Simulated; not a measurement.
# Pd3Gd3Mg3NS2Cl6Sb, PBE: a self-consistent calculation at fixed positions

Program: an electronic-structure code (development build), plane waves with its own PAW datasets. The cell is a stack of two films. It was generated, and needn't be a real material.

## Input

Lengths are in Å, energies in eV and positions fractional. Keys for the starting density, mixing and convergence are left out.

```yaml
crystal:
  lattice:
    - [7.170944, 0.104772, -0.049932]
    - [-3.675038, -6.423022, 0.004954]
    - [-0.070303, 0.032526, 10.331286]
  atoms:
    - { symbol: Pd, position: [0.619422, 0.216599, 0.311622] }
    - { symbol: Pd, position: [0.303152, 0.550951, 0.316387] }
    - { symbol: Gd, position: [0.374245, 0.88278, 0.098982] }
    - { symbol: Gd, position: [0.952136, 0.290409, 0.105344] }
    - { symbol: Gd, position: [0.544452, 0.467373, 0.10494] }
    - { symbol: Pd, position: [0.96284, 0.882961, 0.101361] }
    - { symbol: Mg, position: [0.719552, 0.884329, 0.315987] }
    - { symbol: Mg, position: [0.963122, 0.646048, 0.312103] }
    - { symbol: Mg, position: [0.193205, 0.12058, 0.315711] }
    - { symbol: "N", position: [0.413417, 0.169019, 0.483294] }
    - { symbol: S, position: [0.259521, 0.095771, 0.583621] }
    - { symbol: S, position: [0.730329, 0.826307, 0.934659] }
    - { symbol: Cl, position: [0.746471, 0.335224, 0.925886] }
    - { symbol: Cl, position: [0.244516, 0.588065, 0.596293] }
    - { symbol: Sb, position: [0.991022, 0.455075, 0.764458] }
    - { symbol: Cl, position: [0.194865, 0.798892, 0.862752] }
    - { symbol: Cl, position: [0.781413, 0.587441, 0.66551] }
    - { symbol: Cl, position: [0.205857, 0.324369, 0.858618] }
    - { symbol: Cl, position: [0.788556, 0.117553, 0.664735] }
kpoints:
  mp_grid: { grid: [3, 3, 2], shift: [0.0, 0.0, 0.0] }
magnetization:
  spin_polarized: false
scf:
  occupations: { method: fermi_dirac }
  lower_state_search: "off"
hamiltonian:
  pseudopotentials: { kind: paw }
  xc: pbe
basis:
  ecutwfc: 420
```

## Result

- Free energy: -69822.9528 eV per cell, -3674.8923 eV per atom (its zero depends on the PAW datasets)
- Energy extrapolated to zero smearing: -69821.5069 eV per cell
- Valence electrons: 212
- k-points at the start of the run: 10
- Spin: not polarised

Electrons near each atom are the smooth valence density's integral over a sphere (radii in Å: Pd 1.40, Gd 1.40, Mg 1.40, N 1.02, S 1.32, Cl 1.28, Sb 1.40). The spheres may overlap, only waves up to 11 Å⁻¹ are summed, and the values aren't ionic charges.

| Atom | Electrons |
|---|---|
| Pd 1 | 17.19 |
| Pd 2 | 17.16 |
| Gd 3 | 15.81 |
| Gd 4 | 15.89 |
| Gd 5 | 15.82 |
| Pd 6 | 17.39 |
| Mg 7 | 8.89 |
| Mg 8 | 8.88 |
| Mg 9 | 9.04 |
| N 10 | 5.18 |
| S 11 | 6.19 |
| S 12 | 5.26 |
| Cl 13 | 6.46 |
| Cl 14 | 6.25 |
| Sb 15 | 13.45 |
| Cl 16 | 6.30 |
| Cl 17 | 6.23 |
| Cl 18 | 6.26 |
| Cl 19 | 6.24 |

Long-wave Fourier components of the smooth valence density, as its integral over the cell times exp(-iG·r), in electrons:

| h k l | d, Å | Re | Im |
|---|---|---|---|
| 0 0 1 | 10.330 | 28.6 | -52.2 |
| 0 1 0 | 6.369 | -13.3 | -9.05 |
| 1 -1 0 | 6.325 | -15.0 | -1.16 |
| 1 0 0 | 6.172 | 12.0 | -1.19 |
| 0 1 -1 | 5.437 | 1.02 | 20.7 |
| 1 -1 -1 | 5.416 | 6.47 | 13.4 |
| 0 1 1 | 5.405 | 3.80 | -4.96 |
| 1 -1 1 | 5.373 | 0.10 | -12.2 |
| 1 0 -1 | 5.334 | 13.0 | -10.4 |
| 1 0 1 | 5.263 | 10.2 | 29.7 |
| 0 0 2 | 5.165 | -27.7 | -13.1 |
| 0 1 -2 | 4.025 | 10.6 | 11.3 |
| 1 -1 -2 | 4.018 | 16.9 | -0.68 |
| 0 1 2 | 3.999 | 22.9 | -3.20 |

This state isn't known to be the ground state.
